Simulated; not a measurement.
# Fe6Ge2, r2SCAN: a self-consistent calculation at fixed positions

Program: an electronic-structure code (development build), plane waves with its own PAW datasets. The cell is a crystal's, with a point defect. It was generated, and needn't be a real material.

## Input

Lengths are in Å, energies in eV and positions fractional. Keys for the starting density, mixing and convergence are left out.

```yaml
crystal:
  lattice:
    - [5.00273, 0.019281, 0.02308]
    - [-2.484668, 4.391604, -0.023109]
    - [0.018851, -0.010911, 4.257638]
  atoms:
    - { symbol: Fe, position: [0.833443, 0.672309, 0.262601] }
    - { symbol: Fe, position: [0.175665, 0.833173, 0.760567] }
    - { symbol: Fe, position: [0.32465, 0.16676, 0.244735] }
    - { symbol: Fe, position: [0.161178, 0.316528, 0.762443] }
    - { symbol: Fe, position: [0.844334, 0.172235, 0.273284] }
    - { symbol: Ge, position: [0.685323, 0.832701, 0.729575] }
    - { symbol: Fe, position: [0.344823, 0.691168, 0.257148] }
    - { symbol: Ge, position: [0.674191, 0.35619, 0.740225] }
kpoints:
  mp_grid: { grid: [4, 4, 4], shift: [0.0, 0.0, 0.0] }
magnetization:
  spin_polarized: false
scf:
  occupations: { method: tetrahedron }
  lower_state_search: "off"
hamiltonian:
  pseudopotentials: { kind: paw }
  xc: r2scan
basis:
  ecutwfc: 500
```

## Result

- Free energy: -35515.1694 eV per cell, -4439.3962 eV per atom (its zero depends on the PAW datasets)
- Valence electrons: 124
- k-points at the start of the run: 36
- Spin: not polarised

Electrons near each atom are the smooth valence density's integral over a sphere (radii in Å: Fe 1.40, Ge 1.40). The spheres may overlap, only waves up to 11 Å⁻¹ are summed, and the values aren't ionic charges.

| Atom | Electrons |
|---|---|
| Fe 1 | 16.15 |
| Fe 2 | 16.13 |
| Fe 3 | 16.07 |
| Fe 4 | 16.12 |
| Fe 5 | 16.08 |
| Ge 6 | 13.57 |
| Fe 7 | 16.03 |
| Ge 8 | 13.51 |

Long-wave Fourier components of the smooth valence density, as its integral over the cell times exp(-iG·r), in electrons:

| h k l | d, Å | Re | Im |
|---|---|---|---|
| 0 1 0 | 4.401 | 1.74 | 1.22 |
| 1 0 0 | 4.364 | 4.14 | -3.15 |
| 1 -1 0 | 4.335 | 2.81 | -1.11 |
| 0 0 1 | 4.258 | -3.41 | -4.08 |
| 0 1 -1 | 3.068 | -0.87 | 0.80 |
| 1 0 1 | 3.055 | 2.50 | -2.72 |
| 1 -1 1 | 3.054 | 1.77 | -0.38 |
| 0 1 1 | 3.052 | 0.43 | -2.63 |
| 1 0 -1 | 3.039 | -1.89 | -7.84 |
| 1 -1 -1 | 3.022 | -0.97 | -3.23 |
| 1 1 0 | 2.539 | -0.33 | -6.27 |
| 1 -2 0 | 2.522 | -3.47 | 5.64 |
| 2 -1 0 | 2.501 | 0.41 | 3.65 |
| 0 2 0 | 2.201 | -38.1 | -0.07 |

This state isn't known to be the ground state.
